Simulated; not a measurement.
# IBi2YO4, r2SCAN: a self-consistent calculation at fixed positions

Program: an electronic-structure code (development build), plane waves with its own PAW datasets. The cell is a known structure type with other elements put in, at an estimated volume. It was generated, and needn't be a real material.

## Input

Lengths are in Å, energies in eV and positions fractional. Keys for the starting density, mixing and convergence are left out.

```yaml
crystal:
  lattice:
    - [3.956469, 0.0, 0.0]
    - [0.0, 3.956469, 0.0]
    - [0.0, 0.0, 9.703626]
  atoms:
    - { symbol: I, position: [0.0, 0.0, 0.5] }
    - { symbol: Bi, position: [0.5, 0.5, 0.7416] }
    - { symbol: Bi, position: [0.5, 0.5, 0.2584] }
    - { symbol: "Y", position: [0.0, 0.0, 0.0] }
    - { symbol: O, position: [0.5, 0.0, 0.858] }
    - { symbol: O, position: [0.0, 0.5, 0.858] }
    - { symbol: O, position: [0.5, 0.0, 0.142] }
    - { symbol: O, position: [0.0, 0.5, 0.142] }
kpoints:
  mp_grid: { grid: [5, 5, 2], shift: [0.5, 0.5, 0.0] }
magnetization:
  spin_polarized: false
scf:
  occupations: { method: fermi_dirac }
  lower_state_search: "off"
hamiltonian:
  pseudopotentials: { kind: paw }
  xc: r2scan
basis:
  ecutwfc: 500
```

## Result

- Free energy: -38490.4707 eV per cell, -4811.3088 eV per atom (its zero depends on the PAW datasets)
- Energy extrapolated to zero smearing: -38490.4707 eV per cell
- Valence electrons: 82
- k-points at the start of the run: 12
- Spin: not polarised

Electrons near each atom are the smooth valence density's integral over a sphere (radii in Å: I 1.40, Bi 1.40, Y 1.40, O 0.95). The spheres may overlap, only waves up to 11 Å⁻¹ are summed, and the values aren't ionic charges.

| Atom | Electrons |
|---|---|
| I 1 | 15.13 |
| Bi 2 | 12.63 |
| Bi 3 | 12.63 |
| Y 4 | 8.79 |
| O 5 | 5.70 |
| O 6 | 5.70 |
| O 7 | 5.70 |
| O 8 | 5.70 |

Long-wave Fourier components of the smooth valence density, as the integral over the cell of the density times exp(-iG·r), in electrons:

| h k l | d, Å | Re | Im |
|---|---|---|---|
| 0 0 1 | 9.704 | 7.24 | 0.00 |
| 0 0 2 | 4.852 | -5.40 | 0.00 |
| 0 1 0 | 3.957 | -0.53 | 0.00 |
| 1 0 0 | 3.957 | -0.53 | 0.00 |
| 0 1 1 | 3.664 | -4.30 | 0.00 |
| 0 1 -1 | 3.664 | -4.30 | 0.00 |
| 1 0 1 | 3.664 | -4.30 | 0.00 |
| 1 0 -1 | 3.664 | -4.30 | 0.00 |
| 0 0 3 | 3.235 | -19.4 | 0.00 |
| 0 1 2 | 3.066 | 31.6 | 0.00 |
| 0 1 -2 | 3.066 | 31.6 | 0.00 |
| 1 0 2 | 3.066 | 31.6 | 0.00 |
| 1 0 -2 | 3.066 | 31.6 | 0.00 |
| 1 1 0 | 2.798 | 11.4 | 0.00 |

This state isn't known to be the ground state.
